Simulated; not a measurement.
# Ti3Se6K, PBE: a self-consistent calculation at fixed positions

Program: an electronic-structure code (development build), plane waves with its own PAW datasets. The cell is a known structure type with other elements put in, then strained and with its atoms displaced. It was generated, and needn't be a real material.

## Input

Lengths are in Å, energies in eV and positions fractional. Keys for the starting density, mixing and convergence are left out.

```yaml
crystal:
  lattice:
    - [6.447501, -0.029747, -0.010628]
    - [-3.249512, 5.707153, 0.079935]
    - [-3.242568, 1.995241, 6.353047]
  atoms:
    - { symbol: Ti, position: [0.379914, 0.66157, 0.059783] }
    - { symbol: Ti, position: [0.671346, 0.35593, 0.974442] }
    - { symbol: Se, position: [0.549613, 0.727492, 0.754586] }
    - { symbol: Se, position: [0.248301, 0.082666, 0.771538] }
    - { symbol: Se, position: [0.916944, 0.415042, 0.734668] }
    - { symbol: Se, position: [0.387332, 0.21787, 0.243794] }
    - { symbol: Se, position: [0.770045, 0.907895, 0.26204] }
    - { symbol: Se, position: [0.048144, 0.604679, 0.246568] }
    - { symbol: Ti, position: [0.987578, 0.995991, 0.968557] }
    - { symbol: K, position: [0.523632, 0.525066, 0.503304] }
kpoints:
  mp_grid: { grid: [4, 4, 3], shift: [0.5, 0.5, 0.5] }
magnetization:
  spin_polarized: false
scf:
  occupations: { method: methfessel_paxton, width: 0.0435 }
  lower_state_search: "off"
hamiltonian:
  pseudopotentials: { kind: paw }
  xc: pbe
basis:
  ecutwfc: 420
```

## Result

- Free energy: -41858.7565 eV per cell, -4185.8756 eV per atom (its zero depends on the PAW datasets)
- Energy extrapolated to zero smearing: -41858.7565 eV per cell
- Valence electrons: 141
- k-points at the start of the run: 24
- Spin: not polarised

Electrons near each atom are the smooth valence density's integral over a sphere (radii in Å: Ti 1.40, Se 1.40, K 1.40). The spheres may overlap, only waves up to 11 Å⁻¹ are summed, and the values aren't ionic charges.

| Atom | Electrons |
|---|---|
| Ti 1 | 10.70 |
| Ti 2 | 10.69 |
| Se 3 | 15.08 |
| Se 4 | 15.11 |
| Se 5 | 15.02 |
| Se 6 | 14.99 |
| Se 7 | 15.07 |
| Se 8 | 15.01 |
| Ti 9 | 10.84 |
| K 10 | 8.29 |

Long-wave Fourier components of the smooth valence density, as its integral over the cell times exp(-iG·r), in electrons:

| h k l | d, Å | Re | Im |
|---|---|---|---|
| 0 0 1 | 6.321 | 23.2 | -0.11 |
| 1 -1 -1 | 5.422 | 0.87 | -0.82 |
| 0 1 0 | 5.412 | -7.02 | 4.27 |
| 1 0 0 | 5.375 | -5.74 | 1.68 |
| 0 1 1 | 4.937 | 14.1 | -4.07 |
| 1 -1 0 | 4.809 | 12.6 | -4.45 |
| 1 0 -1 | 4.793 | 4.26 | -0.08 |
| 1 -1 -2 | 3.655 | 0.08 | -4.62 |
| 1 0 1 | 3.633 | 2.26 | -3.50 |
| 0 1 -1 | 3.596 | 0.42 | 1.13 |
| 1 -2 -1 | 3.283 | -5.83 | -0.82 |
| 1 1 0 | 3.257 | -6.07 | -8.74 |
| 2 -1 -1 | 3.224 | -4.12 | -6.85 |
| 0 1 2 | 3.195 | -1.97 | 8.37 |

This state isn't known to be the ground state.
